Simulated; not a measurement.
# KO8AuS2, a composed functional: a self-consistent calculation at fixed positions

Program: an electronic-structure code (development build), plane waves with its own PAW datasets. The cell is a known structure type with other elements put in, at an estimated volume, with no exact symmetry. It was generated, and needn't be a real material.

## Input

Lengths are in Å, energies in eV and positions fractional. Keys for the starting density, mixing and convergence are left out.

```yaml
crystal:
  lattice:
    - [0.03498934, 5.15889399, 0.0800923]
    - [5.10162488, -2.54334081, -0.11204235]
    - [3.21380559, -0.07938477, -6.49172345]
  atoms:
    - { symbol: K, position: [0.513026, 0.992457, 0.500891] }
    - { symbol: O, position: [0.675226, 0.359511, 0.073688] }
    - { symbol: O, position: [0.327796, 0.641742, 0.924398] }
    - { symbol: Au, position: [0.002381, 0.994628, 0.01308] }
    - { symbol: O, position: [0.368323, 0.237803, 0.785059] }
    - { symbol: O, position: [0.133608, 0.758352, 0.202862] }
    - { symbol: O, position: [0.625412, 0.757799, 0.213254] }
    - { symbol: O, position: [0.851342, 0.230757, 0.799102] }
    - { symbol: S, position: [0.702371, 0.427358, 0.835138] }
    - { symbol: S, position: [0.299398, 0.60351, 0.159309] }
    - { symbol: O, position: [0.865919, 0.718539, 0.672063] }
    - { symbol: O, position: [0.169221, 0.291589, 0.33624] }
kpoints:
  mp_grid: { grid: [4, 4, 3], shift: [0.0, 0.5, 0.0] }
magnetization:
  spin_polarized: false
scf:
  occupations: { method: methfessel_paxton, width: 0.2021 }
  lower_state_search: "off"
hamiltonian:
  pseudopotentials: { kind: paw }
  xc:
    exchange: { pbe: { weight: 1.0, kappa: 1.269, mu: 0.1173 } }
    correlation: { pbe: { weight: 1.0, beta: 0.0876 } }
basis:
  ecutwfc: 420
```

## Result

- Free energy: -20701.6407 eV per cell, -1725.1367 eV per atom (its zero depends on the PAW datasets)
- Energy extrapolated to zero smearing: -20701.6407 eV per cell
- Valence electrons: 88
- k-points at the start of the run: 24
- Spin: not polarised

Electrons near each atom are the smooth valence density's integral over a sphere (radii in Å: K 1.40, O 0.95, Au 1.40, S 1.32). The spheres may overlap, only waves up to 11 Å⁻¹ are summed, and the values aren't ionic charges.

| Atom | Electrons |
|---|---|
| K 1 | 7.80 |
| O 2 | 5.69 |
| O 3 | 5.66 |
| Au 4 | 18.40 |
| O 5 | 5.65 |
| O 6 | 5.90 |
| O 7 | 5.75 |
| O 8 | 5.69 |
| S 9 | 8.19 |
| S 10 | 8.15 |
| O 11 | 5.92 |
| O 12 | 5.77 |

Long-wave Fourier components of the smooth valence density, as its integral over the cell times exp(-iG·r), in electrons:

| h k l | d, Å | Re | Im |
|---|---|---|---|
| 0 0 1 | 6.444 | 24.4 | -1.02 |
| 0 1 1 | 4.928 | 11.7 | -0.06 |
| 0 1 0 | 4.555 | 7.64 | 1.47 |
| 1 0 0 | 4.539 | 6.59 | -0.13 |
| 1 -1 0 | 4.437 | 8.78 | -0.53 |
| 1 -1 -1 | 4.173 | 3.42 | -0.13 |
| 1 0 1 | 4.118 | 3.58 | -0.66 |
| 0 1 2 | 3.485 | 30.9 | -2.39 |
| 1 0 -1 | 3.405 | 18.7 | 0.48 |
| 1 -1 1 | 3.291 | 17.0 | -2.36 |
| 0 0 2 | 3.222 | 0.11 | -1.80 |
| 0 1 -1 | 3.110 | -7.67 | 1.14 |
| 1 -1 -2 | 2.985 | 10.8 | 1.86 |
| 1 0 2 | 2.917 | 10.2 | -2.26 |

This state isn't known to be the ground state.
